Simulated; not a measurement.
# H8Ba4, BLYP: a self-consistent calculation at fixed positions

Program: an electronic-structure code (development build), plane waves with its own PAW datasets. The cell is strained, with displaced atoms. It was generated, and needn't be a real material.

## Input

Lengths are in Å, energies in eV and positions fractional. Keys for the starting density, mixing and convergence are left out.

```yaml
crystal:
  lattice:
    - [6.78637, -0.096541, 0.011417]
    - [-0.059244, 4.095977, 0.021534]
    - [0.013209, 0.040597, 7.610971]
  atoms:
    - { symbol: H, position: [0.046181, 0.324027, 0.190314] }
    - { symbol: H, position: [0.482098, 0.802819, 0.709067] }
    - { symbol: H, position: [0.542077, 0.218304, 0.331795] }
    - { symbol: H, position: [0.965286, 0.700588, 0.809345] }
    - { symbol: Ba, position: [0.241689, 0.252128, 0.894858] }
    - { symbol: Ba, position: [0.239741, 0.726402, 0.3976] }
    - { symbol: Ba, position: [0.774762, 0.247881, 0.592947] }
    - { symbol: Ba, position: [0.774265, 0.785714, 0.120606] }
    - { symbol: H, position: [0.666279, 0.258846, 0.910761] }
    - { symbol: H, position: [0.872068, 0.677774, 0.391016] }
    - { symbol: H, position: [0.121677, 0.274881, 0.588082] }
    - { symbol: H, position: [0.364485, 0.781593, 0.104489] }
kpoints:
  mp_grid: { grid: [3, 5, 3], shift: [0.5, 0.5, 0.5] }
magnetization:
  spin_polarized: false
scf:
  occupations: { method: cold, width: 0.1175 }
  lower_state_search: "off"
hamiltonian:
  pseudopotentials: { kind: paw }
  xc: blyp
basis:
  ecutwfc: 420
```

## Result

- Free energy: -24005.8797 eV per cell, -2000.4900 eV per atom (its zero depends on the PAW datasets)
- Energy extrapolated to zero smearing: -24005.8797 eV per cell
- Valence electrons: 48
- k-points at the start of the run: 23
- Spin: not polarised

Electrons near each atom are the smooth valence density's integral over a sphere (radii in Å: H 0.66, Ba 1.40). The spheres may overlap, only waves up to 11 Å⁻¹ are summed, and the values aren't ionic charges.

| Atom | Electrons |
|---|---|
| H 1 | 0.66 |
| H 2 | 0.62 |
| H 3 | 0.64 |
| H 4 | 0.64 |
| Ba 5 | 7.35 |
| Ba 6 | 7.39 |
| Ba 7 | 7.40 |
| Ba 8 | 7.39 |
| H 9 | 0.66 |
| H 10 | 0.72 |
| H 11 | 0.71 |
| H 12 | 0.67 |

Long-wave Fourier components of the smooth valence density, as its integral over the cell times exp(-iG·r), in electrons:

| h k l | d, Å | Re | Im |
|---|---|---|---|
| 0 0 1 | 7.611 | -0.95 | -1.05 |
| 1 0 0 | 6.784 | 3.46 | 0.10 |
| 1 0 1 | 5.073 | -0.26 | -0.74 |
| 1 0 -1 | 5.055 | -1.66 | -0.36 |
| 0 1 0 | 4.095 | -0.27 | -0.27 |
| 0 0 2 | 3.805 | 3.41 | 0.41 |
| 0 1 1 | 3.622 | 11.3 | 0.16 |
| 0 1 -1 | 3.590 | -8.67 | 0.14 |
| 1 -1 0 | 3.551 | -1.85 | 1.58 |
| 1 1 0 | 3.462 | -1.32 | 1.29 |
| 2 0 0 | 3.392 | -13.8 | 1.33 |
| 1 0 2 | 3.324 | 12.9 | -1.13 |
| 1 0 -2 | 3.314 | -12.0 | 0.53 |
| 1 -1 -1 | 3.227 | 10.9 | -0.35 |

This state isn't known to be the ground state.
